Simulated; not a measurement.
# Ce3Pd3Mg3, PBE: a self-consistent calculation at fixed positions

Program: an electronic-structure code (development build), plane waves with its own PAW datasets. The cell is strained, with displaced atoms. It was generated, and needn't be a real material.

## Input

Lengths are in Å, energies in eV and positions fractional. Keys for the starting density, mixing and convergence are left out.

```yaml
crystal:
  lattice:
    - [3.804126, 6.625153, 0.036434]
    - [-3.823221, 6.636177, -0.0506]
    - [0.046548, -0.004374, 3.937444]
  atoms:
    - { symbol: Ce, position: [0.561228, 0.420392, 0.481281] }
    - { symbol: Ce, position: [0.398776, 0.024093, 0.510189] }
    - { symbol: Ce, position: [0.986849, 0.587696, 0.498012] }
    - { symbol: Pd, position: [0.010898, 0.966205, 0.495323] }
    - { symbol: Mg, position: [0.237805, 0.751986, 0.996364] }
    - { symbol: Mg, position: [0.752834, 0.01951, 0.989096] }
    - { symbol: Mg, position: [0.995856, 0.246171, 0.972625] }
    - { symbol: Pd, position: [0.344923, 0.333819, 0.007398] }
    - { symbol: Pd, position: [0.650102, 0.657302, 0.040924] }
kpoints:
  mp_grid: { grid: [3, 3, 5], shift: [0.5, 0.5, 0.0] }
magnetization:
  spin_polarized: false
scf:
  occupations: { method: fermi_dirac }
  lower_state_search: "off"
hamiltonian:
  pseudopotentials: { kind: paw }
  xc: pbe
basis:
  ecutwfc: 420
```

## Result

- Free energy: -46421.4859 eV per cell, -5157.9429 eV per atom (its zero depends on the PAW datasets)
- Energy extrapolated to zero smearing: -46421.1361 eV per cell
- Valence electrons: 120
- k-points at the start of the run: 23
- Spin: not polarised

Electrons near each atom are the smooth valence density's integral over a sphere (radii in Å: Ce 1.40, Pd 1.40, Mg 1.40). The spheres may overlap, only waves up to 11 Å⁻¹ are summed, and the values aren't ionic charges.

| Atom | Electrons |
|---|---|
| Ce 1 | 9.42 |
| Ce 2 | 9.35 |
| Ce 3 | 9.35 |
| Pd 4 | 17.39 |
| Mg 5 | 9.18 |
| Mg 6 | 9.10 |
| Mg 7 | 9.03 |
| Pd 8 | 17.44 |
| Pd 9 | 17.33 |

Long-wave Fourier components of the smooth valence density, as its integral over the cell times exp(-iG·r), in electrons:

| h k l | d, Å | Re | Im |
|---|---|---|---|
| 1 1 0 | 6.631 | 6.67 | 3.27 |
| 0 1 0 | 6.619 | 1.03 | 0.84 |
| 1 0 0 | 6.603 | 0.43 | -2.47 |
| 0 0 1 | 3.937 | 17.3 | -2.96 |
| 1 2 0 | 3.829 | 25.7 | 10.4 |
| 2 1 0 | 3.820 | 25.0 | -1.96 |
| 1 -1 0 | 3.813 | 26.1 | -2.41 |
| 0 1 -1 | 3.415 | -17.3 | -6.91 |
| 1 0 1 | 3.410 | -12.9 | 4.74 |
| 1 1 -1 | 3.388 | -7.86 | -2.40 |
| 1 1 1 | 3.382 | -10.7 | -1.48 |
| 1 0 -1 | 3.353 | -17.2 | -2.14 |
| 0 1 1 | 3.352 | -10.6 | -0.41 |
| 2 2 0 | 3.315 | -1.03 | 5.69 |

This state isn't known to be the ground state.
